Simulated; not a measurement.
# Cl6B2, BLYP: a self-consistent calculation at fixed positions

Program: an electronic-structure code (development build), plane waves with its own PAW datasets. The cell matches entry 1511048 of the Crystallography Open Database, at 1.005 times its volume per atom.

## Input

Lengths are in Å, energies in eV and positions fractional. Keys for the starting density, mixing and convergence are left out.

```yaml
crystal:
  lattice:
    - [3.045287, 5.274586, 0.0]
    - [-3.045287, 5.274586, 0.0]
    - [0.0, 0.0, 6.56139]
  atoms:
    - { symbol: Cl, position: [0.0455, 0.3308, 0.25] }
    - { symbol: Cl, position: [0.6692, 0.3763, 0.75] }
    - { symbol: Cl, position: [0.6237, 0.0455, 0.25] }
    - { symbol: Cl, position: [0.9545, 0.6692, 0.75] }
    - { symbol: Cl, position: [0.3308, 0.6237, 0.25] }
    - { symbol: Cl, position: [0.3763, 0.9545, 0.75] }
    - { symbol: B, position: [0.3333, 0.3334, 0.25] }
    - { symbol: B, position: [0.6666, 0.6667, 0.75] }
kpoints:
  mp_grid: { grid: [4, 4, 3], shift: [0.0, 0.0, 0.5] }
magnetization:
  spin_polarized: false
scf:
  occupations: { method: fermi_dirac }
  lower_state_search: "off"
hamiltonian:
  pseudopotentials: { kind: paw }
  xc: blyp
basis:
  ecutwfc: 420
```

## Result

- Free energy: -6827.8697 eV per cell, -853.4837 eV per atom (its zero depends on the PAW datasets)
- Energy extrapolated to zero smearing: -6827.8697 eV per cell
- Valence electrons: 48
- k-points at the start of the run: 20
- Spin: not polarised

Electrons near each atom are the smooth valence density's integral over a sphere (radii in Å: Cl 1.28, B 1.15). The spheres may overlap, only waves up to 11 Å⁻¹ are summed, and the values aren't ionic charges.

| Atom | Electrons |
|---|---|
| Cl 1 | 6.33 |
| Cl 2 | 6.33 |
| Cl 3 | 6.33 |
| Cl 4 | 6.33 |
| Cl 5 | 6.33 |
| Cl 6 | 6.33 |
| B 7 | 3.41 |
| B 8 | 3.41 |

Long-wave Fourier components of the smooth valence density, as its integral over the cell times exp(-iG·r), in electrons:

| h k l | d, Å | Re | Im |
|---|---|---|---|
| 0 1 0 | 5.275 | -4.77 | 0.00 |
| 1 0 0 | 5.275 | -4.77 | 0.00 |
| 1 1 0 | 5.275 | -4.77 | 0.00 |
| 0 1 1 | 4.111 | -7.48 | 0.00 |
| 0 1 -1 | 4.111 | 7.48 | 0.00 |
| 1 0 1 | 4.111 | -7.48 | 0.00 |
| 1 0 -1 | 4.111 | 7.48 | 0.00 |
| 1 1 1 | 4.111 | 7.48 | 0.00 |
| 1 1 -1 | 4.111 | -7.48 | 0.00 |
| 0 0 2 | 3.281 | -26.2 | 0.00 |
| 1 -1 0 | 3.045 | -7.31 | 0.00 |
| 1 2 0 | 3.045 | -7.31 | 0.00 |
| 2 1 0 | 3.045 | -7.31 | 0.00 |
| 0 1 2 | 2.786 | 2.70 | 0.00 |

This state isn't known to be the ground state.
